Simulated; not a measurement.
# Ir2Se4, BLYP: a self-consistent calculation at fixed positions

Program: an electronic-structure code (development build), plane waves with its own PAW datasets. The cell is a known structure type with other elements put in, then strained and with its atoms displaced. It was generated, and needn't be a real material.

## Input

Lengths are in Å, energies in eV and positions fractional. Keys for the starting density, mixing and convergence are left out.

```yaml
crystal:
  lattice:
    - [3.943947, 0.003728, 0.000918]
    - [0.003728, 3.937204, -0.022092]
    - [0.001854, -0.04461, 7.975017]
  atoms:
    - { symbol: Ir, position: [0.078393, 0.015602, 0.001275] }
    - { symbol: Ir, position: [0.4075, 0.56358, 0.502534] }
    - { symbol: Se, position: [0.01336, 0.96318, 0.388514] }
    - { symbol: Se, position: [0.463748, 0.53311, 0.124855] }
    - { symbol: Se, position: [0.475569, 0.95628, 0.757467] }
    - { symbol: Se, position: [0.019465, 0.460375, 0.763858] }
kpoints:
  mp_grid: { grid: [5, 5, 3], shift: [0.0, 0.0, 0.0] }
magnetization:
  spin_polarized: false
scf:
  occupations: { method: gaussian, width: 0.1865 }
  lower_state_search: "off"
hamiltonian:
  pseudopotentials: { kind: paw }
  xc: blyp
basis:
  ecutwfc: 420
```

## Result

- Free energy: -45838.6142 eV per cell, -7639.7690 eV per atom (its zero depends on the PAW datasets)
- Energy extrapolated to zero smearing: -45838.5750 eV per cell
- Valence electrons: 98
- k-points at the start of the run: 38
- Spin: not polarised

Electrons near each atom are the smooth valence density's integral over a sphere (radii in Å: Ir 1.40, Se 1.40). The spheres may overlap, only waves up to 11 Å⁻¹ are summed, and the values aren't ionic charges.

| Atom | Electrons |
|---|---|
| Ir 1 | 15.78 |
| Ir 2 | 15.80 |
| Se 3 | 14.89 |
| Se 4 | 14.80 |
| Se 5 | 15.07 |
| Se 6 | 15.04 |

Long-wave Fourier components of the smooth valence density, as its integral over the cell times exp(-iG·r), in electrons:

| h k l | d, Å | Re | Im |
|---|---|---|---|
| 0 0 1 | 7.975 | 1.16 | 9.69 |
| 0 0 2 | 3.987 | 2.07 | 2.57 |
| 1 0 0 | 3.944 | 0.91 | -19.9 |
| 0 1 0 | 3.937 | 0.76 | 9.36 |
| 0 1 -1 | 3.546 | 1.23 | -6.55 |
| 1 0 1 | 3.536 | 3.53 | -0.14 |
| 1 0 -1 | 3.535 | 2.03 | -0.81 |
| 0 1 1 | 3.515 | 7.38 | -5.56 |
| 0 1 -2 | 2.817 | 2.31 | -16.6 |
| 1 0 2 | 2.805 | 0.86 | 14.3 |
| 1 0 -2 | 2.803 | 3.59 | -28.2 |
| 1 1 0 | 2.789 | 17.5 | -7.42 |
| 0 1 2 | 2.786 | 2.46 | 22.2 |
| 1 -1 0 | 2.784 | 12.8 | 10.3 |

This state isn't known to be the ground state.
